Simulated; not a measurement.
# YPd2Ge, r2SCAN: a self-consistent calculation at fixed positions

Program: an electronic-structure code (development build), plane waves with its own PAW datasets. The cell is a known structure type with other elements put in, at an estimated volume. It was generated, and needn't be a real material.

## Input

Lengths are in Å, energies in eV and positions fractional. Keys for the starting density, mixing and convergence are left out.

```yaml
crystal:
  lattice:
    - [0.0, 3.264104, 3.264104]
    - [3.264104, 0.0, 3.264104]
    - [3.264104, 3.264104, 0.0]
  atoms:
    - { symbol: "Y", position: [0.5, 0.5, 0.5] }
    - { symbol: Pd, position: [0.25, 0.25, 0.25] }
    - { symbol: Pd, position: [0.75, 0.75, 0.75] }
    - { symbol: Ge, position: [0.0, 0.0, 0.0] }
kpoints:
  mp_grid: { grid: [5, 5, 5], shift: [0.0, 0.0, 0.0] }
magnetization:
  spin_polarized: false
scf:
  occupations: { method: gaussian, width: 0.0399 }
  lower_state_search: "off"
hamiltonian:
  pseudopotentials: { kind: paw }
  xc: r2scan
basis:
  ecutwfc: 500
```

## Result

- Free energy: -22137.0724 eV per cell, -5534.2681 eV per atom (its zero depends on the PAW datasets)
- Energy extrapolated to zero smearing: -22137.0702 eV per cell
- Valence electrons: 61
- k-points at the start of the run: 10
- Spin: not polarised

Electrons near each atom are the smooth valence density's integral over a sphere (radii in Å: Y 1.40, Pd 1.40, Ge 1.40). The spheres may overlap, only waves up to 11 Å⁻¹ are summed, and the values aren't ionic charges.

| Atom | Electrons |
|---|---|
| Y 1 | 9.07 |
| Pd 2 | 17.44 |
| Pd 3 | 17.44 |
| Ge 4 | 12.80 |

Long-wave Fourier components of the smooth valence density, as the integral over the cell of the density times exp(-iG·r), in electrons:

| h k l | d, Å | Re | Im |
|---|---|---|---|
| 0 0 1 | 3.769 | 4.27 | 0.00 |
| 0 1 0 | 3.769 | 4.27 | 0.00 |
| 1 0 0 | 3.769 | 4.27 | 0.00 |
| 1 1 1 | 3.769 | 4.27 | 0.00 |
| 0 1 1 | 3.264 | -9.04 | 0.00 |
| 1 0 1 | 3.264 | -9.04 | 0.00 |
| 1 1 0 | 3.264 | -9.04 | 0.00 |
| 0 1 -1 | 2.308 | 29.8 | 0.00 |
| 1 0 -1 | 2.308 | 29.8 | 0.00 |
| 1 1 2 | 2.308 | 29.8 | 0.00 |
| 1 2 1 | 2.308 | 29.8 | 0.00 |
| 1 -1 0 | 2.308 | 29.8 | 0.00 |
| 2 1 1 | 2.308 | 29.8 | 0.00 |
| 0 1 2 | 1.968 | 4.43 | 0.00 |

This state isn't known to be the ground state.
